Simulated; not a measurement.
# Te2Pd2, r2SCAN: a self-consistent calculation at fixed positions

Program: an electronic-structure code (development build), plane waves with its own PAW datasets. The cell matches entry 1541043 of the Crystallography Open Database, at 1.004 times its volume per atom.

## Input

Lengths are in Å, energies in eV and positions fractional. Keys for the starting density, mixing and convergence are left out.

```yaml
crystal:
  lattice:
    - [4.13272694, 0.0, 0.0]
    - [-2.06636347, 3.57904968, 0.0]
    - [0.0, 0.0, 5.67085841]
  atoms:
    - { symbol: Te, position: [0.3333, 0.6667, 0.25] }
    - { symbol: Te, position: [0.6666, 0.3333, 0.75] }
    - { symbol: Pd, position: [0.0, 0.0, 0.0] }
    - { symbol: Pd, position: [0.0, 0.0, 0.5] }
kpoints:
  mp_grid: { grid: [5, 5, 3], shift: [0.0, 0.0, 0.0] }
magnetization:
  spin_polarized: false
scf:
  occupations: { method: cold, width: 0.0275 }
  lower_state_search: "off"
hamiltonian:
  pseudopotentials: { kind: paw }
  xc: r2scan
basis:
  ecutwfc: 500
```

## Result

- Free energy: -27962.5207 eV per cell, -6990.6302 eV per atom (its zero depends on the PAW datasets)
- Energy extrapolated to zero smearing: -27962.5202 eV per cell
- Valence electrons: 68
- k-points at the start of the run: 18
- Spin: not polarised

Electrons near each atom are the smooth valence density's integral over a sphere (radii in Å: Te 1.40, Pd 1.40). The spheres may overlap, only waves up to 11 Å⁻¹ are summed, and the values aren't ionic charges.

| Atom | Electrons |
|---|---|
| Te 1 | 14.12 |
| Te 2 | 14.12 |
| Pd 3 | 17.40 |
| Pd 4 | 17.40 |

Long-wave Fourier components of the smooth valence density, as its integral over the cell times exp(-iG·r), in electrons:

| h k l | d, Å | Re | Im |
|---|---|---|---|
| 0 1 0 | 3.579 | 15.6 | 0.00 |
| 1 0 0 | 3.579 | 15.6 | 0.00 |
| 1 -1 0 | 3.579 | 15.6 | 0.00 |
| 0 1 1 | 3.027 | 16.3 | 0.00 |
| 0 1 -1 | 3.027 | -16.3 | 0.00 |
| 1 0 1 | 3.027 | -16.3 | -0.01 |
| 1 0 -1 | 3.027 | 16.3 | 0.01 |
| 1 -1 1 | 3.027 | 16.3 | 0.01 |
| 1 -1 -1 | 3.027 | -16.3 | -0.01 |
| 0 0 2 | 2.835 | 4.59 | 0.00 |
| 0 1 2 | 2.223 | 24.0 | 0.00 |
| 0 1 -2 | 2.223 | 24.0 | 0.00 |
| 1 0 2 | 2.223 | 24.0 | 0.00 |
| 1 0 -2 | 2.223 | 24.0 | 0.00 |

This state isn't known to be the ground state.
